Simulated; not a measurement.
# Mo2C3Er2, LDA: a self-consistent calculation at fixed positions

Program: an electronic-structure code (development build), plane waves with its own PAW datasets. The cell is strained, with displaced atoms. It was generated, and needn't be a real material.

## Input

Lengths are in Å, energies in eV and positions fractional. Keys for the starting density, mixing and convergence are left out.

```yaml
crystal:
  lattice:
    - [-0.025964, 3.280465, 0.080105]
    - [5.833707, -1.685583, -0.178145]
    - [2.185992, -0.143223, -5.341779]
  atoms:
    - { symbol: Mo, position: [0.154339, 0.322295, 0.660406] }
    - { symbol: Mo, position: [0.823735, 0.675102, 0.341976] }
    - { symbol: C, position: [0.025338, 0.009053, 0.99478] }
    - { symbol: Er, position: [0.386613, 0.795797, 0.839266] }
    - { symbol: Er, position: [0.615829, 0.232611, 0.163906] }
    - { symbol: C, position: [0.732331, 0.510687, 0.732326] }
    - { symbol: C, position: [0.242607, 0.484528, 0.278397] }
kpoints:
  mp_grid: { grid: [6, 4, 4], shift: [0.5, 0.5, 0.5] }
magnetization:
  spin_polarized: false
scf:
  occupations: { method: cold, width: 0.0103 }
  lower_state_search: "off"
hamiltonian:
  pseudopotentials: { kind: paw }
  xc: lda
basis:
  ecutwfc: 420
```

## Result

- Free energy: -34139.3543 eV per cell, -4877.0506 eV per atom (its zero depends on the PAW datasets)
- Energy extrapolated to zero smearing: -34139.3541 eV per cell
- Valence electrons: 84
- k-points at the start of the run: 48
- Spin: not polarised

Electrons near each atom are the smooth valence density's integral over a sphere (radii in Å: Mo 1.40, C 1.06, Er 1.40). The spheres may overlap, only waves up to 11 Å⁻¹ are summed, and the values aren't ionic charges.

| Atom | Electrons |
|---|---|
| Mo 1 | 13.22 |
| Mo 2 | 13.12 |
| C 3 | 3.81 |
| Er 4 | 20.21 |
| Er 5 | 20.24 |
| C 6 | 3.94 |
| C 7 | 4.00 |

Long-wave Fourier components of the smooth valence density, as its integral over the cell times exp(-iG·r), in electrons:

| h k l | d, Å | Re | Im |
|---|---|---|---|
| 0 1 0 | 5.335 | -6.18 | -1.05 |
| 0 0 1 | 5.284 | 10.0 | 0.03 |
| 0 1 1 | 4.848 | -1.28 | 2.60 |
| 0 1 -1 | 3.172 | 23.6 | -2.57 |
| 1 0 0 | 3.137 | -12.0 | 0.32 |
| 1 -1 0 | 3.129 | -11.8 | -1.63 |
| 1 -1 -1 | 2.909 | 6.62 | -0.11 |
| 0 2 1 | 2.892 | -25.5 | 4.09 |
| 0 1 2 | 2.868 | -29.4 | 2.83 |
| 1 0 1 | 2.787 | 8.87 | -0.16 |
| 0 2 0 | 2.667 | -26.2 | 4.14 |
| 0 0 2 | 2.642 | -19.3 | 0.75 |
| 1 0 -1 | 2.616 | -32.4 | -1.00 |
| 1 -1 1 | 2.518 | -30.8 | -2.39 |

This state isn't known to be the ground state.
